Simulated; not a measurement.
# Sr2Cu3S2O2, a composed functional: a self-consistent calculation at fixed positions

Program: an electronic-structure code (development build), plane waves with its own PAW datasets. The cell is a slab in vacuum. It was generated, and needn't be a real material.

## Input

Lengths are in Å, energies in eV and positions fractional. Keys for the starting density, mixing and convergence are left out.

```yaml
crystal:
  lattice:
    - [3.935235, 0.0, 0.0]
    - [0.036372, -3.976463, 0.0]
    - [0.0, 0.0, 18.303265]
  atoms:
    - { symbol: Sr, position: [0.752409, 0.173485, 0.188357] }
    - { symbol: Sr, position: [0.734583, 0.165932, 0.375579] }
    - { symbol: Cu, position: [0.265493, 0.676897, 0.287864] }
    - { symbol: S, position: [0.270717, 0.677248, 0.121267] }
    - { symbol: S, position: [0.240657, 0.648733, 0.451599] }
    - { symbol: Cu, position: [0.783068, 0.693532, 0.035514] }
    - { symbol: Cu, position: [0.290634, 0.211133, 0.039847] }
    - { symbol: O, position: [0.792218, 0.660357, 0.283465] }
    - { symbol: O, position: [0.248208, 0.161641, 0.280004] }
kpoints:
  mp_grid: { grid: [5, 5, 1], shift: [0.5, 0.5, 0.0] }
magnetization:
  spin_polarized: false
scf:
  occupations: { method: fermi_dirac, width: 0.0859 }
  lower_state_search: "off"
hamiltonian:
  pseudopotentials: { kind: paw }
  xc: { exchange: r2scan, correlation: pbesol }
basis:
  ecutwfc: 500
```

## Result

- Free energy: -29992.6422 eV per cell, -3332.5158 eV per atom (its zero depends on the PAW datasets)
- Energy extrapolated to zero smearing: -29992.5462 eV per cell
- Valence electrons: 101
- k-points at the start of the run: 13
- Spin: not polarised

Electrons near each atom are the smooth valence density's integral over a sphere (radii in Å: Sr 1.40, Cu 1.40, S 1.32, O 0.95). The spheres may overlap, only waves up to 11 Å⁻¹ are summed, and the values aren't ionic charges.

| Atom | Electrons |
|---|---|
| Sr 1 | 8.07 |
| Sr 2 | 8.06 |
| Cu 3 | 18.96 |
| S 4 | 5.44 |
| S 5 | 5.12 |
| Cu 6 | 18.18 |
| Cu 7 | 18.23 |
| O 8 | 5.71 |
| O 9 | 5.70 |

Long-wave Fourier components of the smooth valence density, as its integral over the cell times exp(-iG·r), in electrons:

| h k l | d, Å | Re | Im |
|---|---|---|---|
| 0 0 1 | 18.303 | 25.1 | -60.5 |
| 0 0 2 | 9.152 | 4.03 | -3.44 |
| 0 0 3 | 6.101 | 36.6 | -10.4 |
| 0 0 4 | 4.576 | 27.3 | -38.0 |
| 0 1 0 | 3.977 | -6.89 | 9.57 |
| 1 0 0 | 3.935 | -1.65 | -11.3 |
| 0 1 1 | 3.886 | 7.79 | 1.55 |
| 0 1 -1 | 3.886 | -7.99 | -6.93 |
| 1 0 1 | 3.847 | -10.6 | 3.87 |
| 1 0 -1 | 3.847 | 9.08 | 1.92 |
| 0 0 5 | 3.661 | -4.54 | -35.7 |
| 0 1 2 | 3.647 | -3.76 | -7.75 |
| 0 1 -2 | 3.647 | 5.51 | -4.98 |
| 1 0 2 | 3.615 | 2.82 | 7.84 |

This state isn't known to be the ground state.
